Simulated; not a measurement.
# Cr2O2Br2, a composed functional: a self-consistent calculation at fixed positions

Program: an electronic-structure code (development build), plane waves with its own PAW datasets. The cell is strained, with displaced atoms. It was generated, and needn't be a real material.

## Input

Lengths are in Å, energies in eV and positions fractional. Keys for the starting density, mixing and convergence are left out.

```yaml
crystal:
  lattice:
    - [3.722186, -0.006928, 0.079272]
    - [-0.005796, 3.141345, -0.030797]
    - [0.171554, -0.079662, 8.137321]
  atoms:
    - { symbol: Cr, position: [0.24185, 0.273502, 0.110346], spin: 3.0 }
    - { symbol: Cr, position: [0.764187, 0.726552, 0.886863], spin: 3.0 }
    - { symbol: O, position: [0.266615, 0.761294, 0.95409] }
    - { symbol: O, position: [0.759597, 0.231673, 0.032167] }
    - { symbol: Br, position: [0.329157, 0.786915, 0.320652] }
    - { symbol: Br, position: [0.744086, 0.247219, 0.670716] }
kpoints:
  mp_grid: { grid: [5, 6, 3], shift: [0, 0, 0] }
magnetization:
  spin_polarized: true
scf:
  occupations: { method: fermi_dirac }
hamiltonian:
  pseudopotentials: { kind: paw }
  xc: { exchange: pbesol, correlation: pbesol, exx: { coeff: 0.119 } }
basis:
  ecutwfc: 420
```

## Result

- Free energy: -13319.3496 eV per cell, -2219.8916 eV per atom (its zero depends on the PAW datasets)
- Energy extrapolated to zero smearing: -13319.3496 eV per cell
- Valence electrons: 54
- k-points at the start of the run: 46
- Spin: collinear
- Total spin moment of the cell: about 6.0 μB

Electrons near each atom are the smooth valence density's integral over a sphere (radii in Å: Cr 1.40, O 0.95, Br 1.40). The spheres may overlap, only waves up to 11 Å⁻¹ are summed, and the values aren't ionic charges. The spin moments are the program's own, from other spheres that don't overlap.

| Atom | Electrons | Spin moment, μB |
|---|---|---|
| Cr 1 | 14.00 | 2.38 |
| Cr 2 | 14.21 | 2.33 |
| O 3 | 5.79 | 0.01 |
| O 4 | 5.80 | 0.01 |
| Br 5 | 6.26 | 0.00 |
| Br 6 | 6.26 | 0.01 |

Long-wave Fourier components of the smooth valence density, as its integral over the cell times exp(-iG·r), in electrons:

| h k l | d, Å | Re | Im |
|---|---|---|---|
| 0 0 1 | 8.131 | 25.5 | 0.53 |
| 0 0 2 | 4.065 | 7.46 | 0.55 |
| 1 0 0 | 3.720 | -0.75 | 0.45 |
| 1 0 1 | 3.438 | -14.9 | 1.11 |
| 1 0 -1 | 3.330 | 17.7 | -1.74 |
| 0 1 0 | 3.141 | -1.20 | -0.06 |
| 0 1 -1 | 2.949 | 7.40 | 0.58 |
| 0 1 1 | 2.911 | -10.5 | -0.57 |
| 1 0 2 | 2.804 | -8.88 | -0.74 |
| 0 0 3 | 2.710 | 1.82 | 0.94 |
| 1 0 -2 | 2.688 | 10.6 | 0.79 |
| 0 1 -2 | 2.509 | 22.6 | -0.99 |
| 0 1 2 | 2.462 | -22.2 | -0.45 |
| 1 -1 0 | 2.403 | 4.71 | 0.89 |

This state isn't known to be the ground state.
